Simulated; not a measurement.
# K2Al2Si2O8Cr, PBE: a self-consistent calculation at fixed positions

Program: an electronic-structure code (development build), plane waves with its own PAW datasets. The cell is a crystal's, with a point defect. It was generated, and needn't be a real material.

## Input

Lengths are in Å, energies in eV and positions fractional. Keys for the starting density, mixing and convergence are left out.

```yaml
crystal:
  lattice:
    - [2.699634, 4.681661, -0.009515]
    - [-2.695447, 4.679244, -0.021142]
    - [0.019629, -0.029881, 9.122547]
  atoms:
    - { symbol: K, position: [0.979944, 0.063807, 0.227762] }
    - { symbol: K, position: [0.969176, 0.010354, 0.740488] }
    - { symbol: Al, position: [0.370447, 0.321663, 0.062337] }
    - { symbol: Al, position: [0.670483, 0.701702, 0.574392] }
    - { symbol: Si, position: [0.375374, 0.311386, 0.449727] }
    - { symbol: Si, position: [0.660456, 0.698314, 0.945538] }
    - { symbol: O, position: [0.63216, 0.362068, 0.012] }
    - { symbol: O, position: [0.958341, 0.639304, 0.005237] }
    - { symbol: O, position: [0.380822, 0.025952, 0.023711] }
    - { symbol: O, position: [0.004822, 0.621583, 0.487654] }
    - { symbol: O, position: [0.58577, 0.415248, 0.514077] }
    - { symbol: O, position: [0.38157, 0.031972, 0.513172] }
    - { symbol: O, position: [0.294455, 0.398798, 0.260015] }
    - { symbol: O, position: [0.675482, 0.635218, 0.785559] }
    - { symbol: Cr, position: [0.635411, 0.761177, 0.209159] }
kpoints:
  mp_grid: { grid: [4, 4, 2], shift: [0.0, 0.5, 0.5] }
magnetization:
  spin_polarized: false
scf:
  occupations: { method: fermi_dirac }
  lower_state_search: "off"
hamiltonian:
  pseudopotentials: { kind: paw }
  xc: pbe
basis:
  ecutwfc: 420
```

## Result

- Free energy: -13345.7394 eV per cell, -889.7160 eV per atom (its zero depends on the PAW datasets)
- Energy extrapolated to zero smearing: -13345.5531 eV per cell
- Valence electrons: 94
- k-points at the start of the run: 16
- Spin: not polarised

Electrons near each atom are the smooth valence density's integral over a sphere (radii in Å: K 1.40, Al 1.40, Si 1.40, O 0.95, Cr 1.40). The spheres may overlap, only waves up to 11 Å⁻¹ are summed, and the values aren't ionic charges.

| Atom | Electrons |
|---|---|
| K 1 | 7.91 |
| K 2 | 7.81 |
| Al 3 | 4.80 |
| Al 4 | 3.35 |
| Si 5 | 6.02 |
| Si 6 | 6.83 |
| O 7 | 5.79 |
| O 8 | 5.83 |
| O 9 | 5.87 |
| O 10 | 5.70 |
| O 11 | 5.84 |
| O 12 | 5.87 |
| O 13 | 5.73 |
| O 14 | 5.93 |
| Cr 15 | 13.06 |

Long-wave Fourier components of the smooth valence density, as its integral over the cell times exp(-iG·r), in electrons:

| h k l | d, Å | Re | Im |
|---|---|---|---|
| 0 0 1 | 9.122 | 5.01 | -13.8 |
| 1 1 0 | 4.680 | -9.96 | -5.86 |
| 1 0 0 | 4.676 | -8.04 | 11.8 |
| 0 1 0 | 4.672 | -1.64 | 8.51 |
| 0 0 2 | 4.561 | 3.59 | -8.58 |
| 1 1 -1 | 4.175 | -5.31 | -14.5 |
| 0 1 -1 | 4.170 | 1.53 | 3.70 |
| 1 0 1 | 4.162 | -4.73 | 13.4 |
| 1 0 -1 | 4.160 | 2.74 | 1.48 |
| 1 1 1 | 4.153 | 0.01 | 3.77 |
| 0 1 1 | 4.147 | 1.71 | 4.61 |
| 1 1 -2 | 3.277 | -3.66 | 6.47 |
| 0 1 -2 | 3.275 | -10.9 | -1.80 |
| 1 0 2 | 3.266 | -5.48 | -3.59 |

This state isn't known to be the ground state.
